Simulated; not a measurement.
# F6FeSn, PBE: a self-consistent calculation at fixed positions

Program: an electronic-structure code (development build), plane waves with its own PAW datasets. The cell matches entry 1537432 of the Crystallography Open Database, at 1.005 times its volume per atom.

## Input

Lengths are in Å, energies in eV and positions fractional. Keys for the starting density, mixing and convergence are left out.

```yaml
crystal:
  lattice:
    - [5.279072, 0.0, 0.0]
    - [-2.639536, 4.571817, 0.0]
    - [-2.639536, 1.523939, 4.69574]
  atoms:
    - { symbol: F, position: [0.421, 0.981, 0.249] }
    - { symbol: F, position: [0.019, 0.191, 0.249] }
    - { symbol: F, position: [0.809, 0.579, 0.249] }
    - { symbol: F, position: [0.579, 0.019, 0.751] }
    - { symbol: F, position: [0.981, 0.809, 0.751] }
    - { symbol: F, position: [0.191, 0.421, 0.751] }
    - { symbol: Fe, position: [0.5, 0.5, 0.5] }
    - { symbol: Sn, position: [0.0, 0.0, 0.0] }
kpoints:
  mp_grid: { grid: [4, 4, 4], shift: [0.0, 0.0, 0.5] }
magnetization:
  spin_polarized: false
scf:
  occupations: { method: fermi_dirac, width: 0.0109 }
  lower_state_search: "off"
hamiltonian:
  pseudopotentials: { kind: paw }
  xc: pbe
basis:
  ecutwfc: 420
```

## Result

- Free energy: -15351.6786 eV per cell, -1918.9598 eV per atom (its zero depends on the PAW datasets)
- Energy extrapolated to zero smearing: -15351.6786 eV per cell
- Valence electrons: 72
- k-points at the start of the run: 12
- Spin: not polarised

Electrons near each atom are the smooth valence density's integral over a sphere (radii in Å: F 0.96, Fe 1.40, Sn 1.40). The spheres may overlap, only waves up to 11 Å⁻¹ are summed, and the values aren't ionic charges.

| Atom | Electrons |
|---|---|
| F 1 | 6.67 |
| F 2 | 6.67 |
| F 3 | 6.67 |
| F 4 | 6.67 |
| F 5 | 6.67 |
| F 6 | 6.67 |
| Fe 7 | 14.56 |
| Sn 8 | 12.66 |

Long-wave Fourier components of the smooth valence density, as its integral over the cell times exp(-iG·r), in electrons:

| h k l | d, Å | Re | Im |
|---|---|---|---|
| 0 0 1 | 4.696 | -2.66 | 0.00 |
| 1 0 0 | 4.348 | 3.01 | 0.00 |
| 1 -1 -1 | 4.348 | 3.01 | 0.00 |
| 0 1 0 | 4.348 | 3.01 | 0.00 |
| 0 1 1 | 3.835 | 17.9 | 0.00 |
| 1 0 -1 | 3.835 | 17.9 | 0.00 |
| 1 -1 0 | 3.835 | 17.9 | 0.00 |
| 0 1 -1 | 2.790 | 21.9 | 0.00 |
| 1 0 1 | 2.790 | 21.9 | 0.00 |
| 1 -1 -2 | 2.790 | 21.9 | 0.00 |
| 1 1 0 | 2.639 | 4.28 | 0.00 |
| 1 -2 -1 | 2.639 | 4.28 | 0.00 |
| 2 -1 -1 | 2.639 | 4.28 | 0.00 |
| 0 1 2 | 2.399 | -7.84 | 0.00 |

This state isn't known to be the ground state.
